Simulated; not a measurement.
# B15P16, PBE: a self-consistent calculation at fixed positions

Program: an electronic-structure code (development build), plane waves with its own PAW datasets. The cell is a crystal's, with a point defect. It was generated, and needn't be a real material.

## Input

Lengths are in Å, energies in eV and positions fractional. Keys for the starting density, mixing and convergence are left out.

```yaml
crystal:
  lattice:
    - [-4.60654116, 4.60654116, 4.60654116]
    - [4.60654116, -4.60654116, 4.60654116]
    - [4.60654116, 4.60654116, -4.60654116]
  atoms:
    - { symbol: B, position: [0.0, 0.25, 0.75] }
    - { symbol: B, position: [0.0, 0.5, 0.5] }
    - { symbol: B, position: [0.0, 0.75, 0.25] }
    - { symbol: B, position: [0.25, 0.0, 0.75] }
    - { symbol: B, position: [0.25, 0.25, 0.5] }
    - { symbol: B, position: [0.25, 0.5, 0.25] }
    - { symbol: B, position: [0.25, 0.75, 0.0] }
    - { symbol: B, position: [0.5, 0.0, 0.5] }
    - { symbol: B, position: [0.5, 0.25, 0.25] }
    - { symbol: B, position: [0.5, 0.5, 0.0] }
    - { symbol: B, position: [0.5, 0.75, 0.75] }
    - { symbol: B, position: [0.75, 0.0, 0.25] }
    - { symbol: B, position: [0.75, 0.25, 0.0] }
    - { symbol: B, position: [0.75, 0.5, 0.75] }
    - { symbol: B, position: [0.75, 0.75, 0.5] }
    - { symbol: P, position: [0.255402695, 0.255402695, 0.255402695], spin: 0.25 }
    - { symbol: P, position: [0.25, 0.5, 0.0] }
    - { symbol: P, position: [0.25, 0.75, 0.75] }
    - { symbol: P, position: [0.25, 0.0, 0.5] }
    - { symbol: P, position: [0.5, 0.25, 0.0] }
    - { symbol: P, position: [0.5, 0.5, 0.75] }
    - { symbol: P, position: [0.5, 0.75, 0.5] }
    - { symbol: P, position: [0.5, 0.0, 0.25] }
    - { symbol: P, position: [0.75, 0.25, 0.75] }
    - { symbol: P, position: [0.75, 0.5, 0.5] }
    - { symbol: P, position: [0.75, 0.75, 0.25] }
    - { symbol: P, position: [0.744597305, 0.0, 0.0], spin: 0.25 }
    - { symbol: P, position: [0.0, 0.25, 0.5] }
    - { symbol: P, position: [0.0, 0.5, 0.25] }
    - { symbol: P, position: [0.0, 0.744597305, 0.0], spin: 0.25 }
    - { symbol: P, position: [0.0, 0.0, 0.744597305], spin: 0.25 }
kpoints:
  mp_grid: { grid: [3, 3, 3], shift: [0.0, 0.0, 0.0] }
magnetization:
  spin_polarized: true
scf:
  occupations: { method: fermi_dirac, width: 0.0395 }
hamiltonian:
  pseudopotentials: { kind: paw }
  xc: pbe
basis:
  ecutwfc: 420
total_charge: -2
```

## Result

- Free energy: -14421.5613 eV per cell, -465.2117 eV per atom (its zero depends on the PAW datasets)
- Energy extrapolated to zero smearing: -14421.5545 eV per cell
- Valence electrons: 127
- k-points at the start of the run: 4
- Spin: collinear, with every site's spin moment under 0.01 μB

Electrons near each atom are the smooth valence density's integral over a sphere (radii in Å: B 1.15, P 1.39). The spheres may overlap, only waves up to 11 Å⁻¹ are summed, and the values aren't ionic charges.

| Atom | Electrons |
|---|---|
| B 1 | 3.21 |
| B 2 | 3.22 |
| B 3 | 3.21 |
| B 4 | 3.21 |
| B 5 | 3.21 |
| B 6 | 3.21 |
| B 7 | 3.21 |
| B 8 | 3.22 |
| B 9 | 3.21 |
| B 10 | 3.22 |
| B 11 | 3.21 |
| B 12 | 3.21 |
| B 13 | 3.21 |
| B 14 | 3.21 |
| B 15 | 3.21 |
| P 16 | 4.95 |
| P 17 | 5.13 |
| P 18 | 5.13 |
| P 19 | 5.13 |
| P 20 | 5.13 |
| P 21 | 5.13 |
| P 22 | 5.13 |
| P 23 | 5.13 |
| P 24 | 5.13 |
| P 25 | 5.13 |
| P 26 | 5.13 |
| P 27 | 4.95 |
| P 28 | 5.13 |
| P 29 | 5.13 |
| P 30 | 4.95 |
| P 31 | 4.95 |

Long-wave Fourier components of the smooth valence density, as its integral over the cell times exp(-iG·r), in electrons:

| h k l | d, Å | Re | Im |
|---|---|---|---|
| 0 0 1 | 6.515 | -2.63 | 0.00 |
| 0 1 0 | 6.515 | -2.63 | 0.00 |
| 0 1 -1 | 6.515 | -2.63 | 0.00 |
| 1 0 0 | 6.515 | -2.63 | 0.00 |
| 1 0 -1 | 6.515 | -2.63 | 0.00 |
| 1 -1 0 | 6.515 | -2.63 | 0.00 |
| 1 1 -1 | 4.606 | -2.50 | 0.00 |
| 1 -1 1 | 4.606 | -2.50 | 0.00 |
| 1 -1 -1 | 4.606 | -2.50 | 0.00 |
| 0 1 1 | 3.761 | -1.88 | 0.30 |
| 0 1 -2 | 3.761 | -1.88 | 0.30 |
| 0 2 -1 | 3.761 | -1.88 | -0.30 |
| 1 0 1 | 3.761 | -1.88 | 0.30 |
| 1 0 -2 | 3.761 | -1.88 | 0.30 |

This state isn't known to be the ground state.
